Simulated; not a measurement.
# Be2F8Sr2, r2SCAN: a self-consistent calculation at fixed positions

Program: an electronic-structure code (development build), plane waves with its own PAW datasets. The cell is a known structure type with other elements put in, then strained and with its atoms displaced. It was generated, and needn't be a real material.

## Input

Lengths are in Å, energies in eV and positions fractional. Keys for the starting density, mixing and convergence are left out.

```yaml
crystal:
  lattice:
    - [0.00814, 5.616497, -0.063218]
    - [5.573997, 0.00814, 0.131472]
    - [2.664533, 2.873162, -5.285399]
  atoms:
    - { symbol: Be, position: [0.494182, 0.006444, 0.017111] }
    - { symbol: Be, position: [0.021813, 0.474083, 0.004832] }
    - { symbol: F, position: [0.821473, 0.306185, 0.741252] }
    - { symbol: F, position: [0.283709, 0.437294, 0.778056] }
    - { symbol: F, position: [0.513506, 0.98272, 0.725947] }
    - { symbol: F, position: [0.948159, 0.788484, 0.780831] }
    - { symbol: F, position: [0.732963, 0.590457, 0.19583] }
    - { symbol: F, position: [0.230486, 0.676959, 0.237427] }
    - { symbol: F, position: [0.044667, 0.164885, 0.231572] }
    - { symbol: F, position: [0.539252, 0.049357, 0.233676] }
    - { symbol: Sr, position: [0.279772, 0.28386, 0.456262] }
    - { symbol: Sr, position: [0.745184, 0.730033, 0.512543] }
kpoints:
  mp_grid: { grid: [4, 4, 4], shift: [0.5, 0.0, 0.0] }
magnetization:
  spin_polarized: false
scf:
  occupations: { method: fermi_dirac }
  lower_state_search: "off"
hamiltonian:
  pseudopotentials: { kind: paw }
  xc: r2scan
basis:
  ecutwfc: 500
```

## Result

- Free energy: -13792.8108 eV per cell, -1149.4009 eV per atom (its zero depends on the PAW datasets)
- Energy extrapolated to zero smearing: -13792.8108 eV per cell
- Valence electrons: 80
- k-points at the start of the run: 32
- Spin: not polarised

Electrons near each atom are the smooth valence density's integral over a sphere (radii in Å: Be 1.31, F 0.96, Sr 1.40). The spheres may overlap, only waves up to 11 Å⁻¹ are summed, and the values aren't ionic charges.

| Atom | Electrons |
|---|---|
| Be 1 | 2.00 |
| Be 2 | 2.30 |
| F 3 | 6.73 |
| F 4 | 6.77 |
| F 5 | 6.73 |
| F 6 | 6.72 |
| F 7 | 6.74 |
| F 8 | 6.76 |
| F 9 | 6.74 |
| F 10 | 6.77 |
| Sr 11 | 8.09 |
| Sr 12 | 8.05 |

Long-wave Fourier components of the smooth valence density, as its integral over the cell times exp(-iG·r), in electrons:

| h k l | d, Å | Re | Im |
|---|---|---|---|
| 0 0 1 | 5.314 | -7.17 | -1.22 |
| 0 1 0 | 5.032 | -1.43 | 0.15 |
| 1 0 1 | 5.012 | -2.05 | 1.50 |
| 1 0 0 | 4.919 | -0.22 | 1.98 |
| 0 1 1 | 4.840 | 0.46 | -0.03 |
| 1 1 1 | 3.962 | -1.70 | -1.96 |
| 1 -1 0 | 3.947 | 1.79 | 2.38 |
| 1 -1 1 | 3.247 | -7.94 | -3.21 |
| 1 1 0 | 3.203 | -14.8 | 3.74 |
| 1 1 2 | 3.150 | -14.9 | -1.44 |
| 1 -1 -1 | 3.096 | -6.93 | 1.63 |
| 0 1 -1 | 3.055 | -1.81 | 2.45 |
| 1 0 2 | 3.027 | 5.73 | 2.74 |
| 1 0 -1 | 2.966 | 6.32 | -1.09 |

This state isn't known to be the ground state.
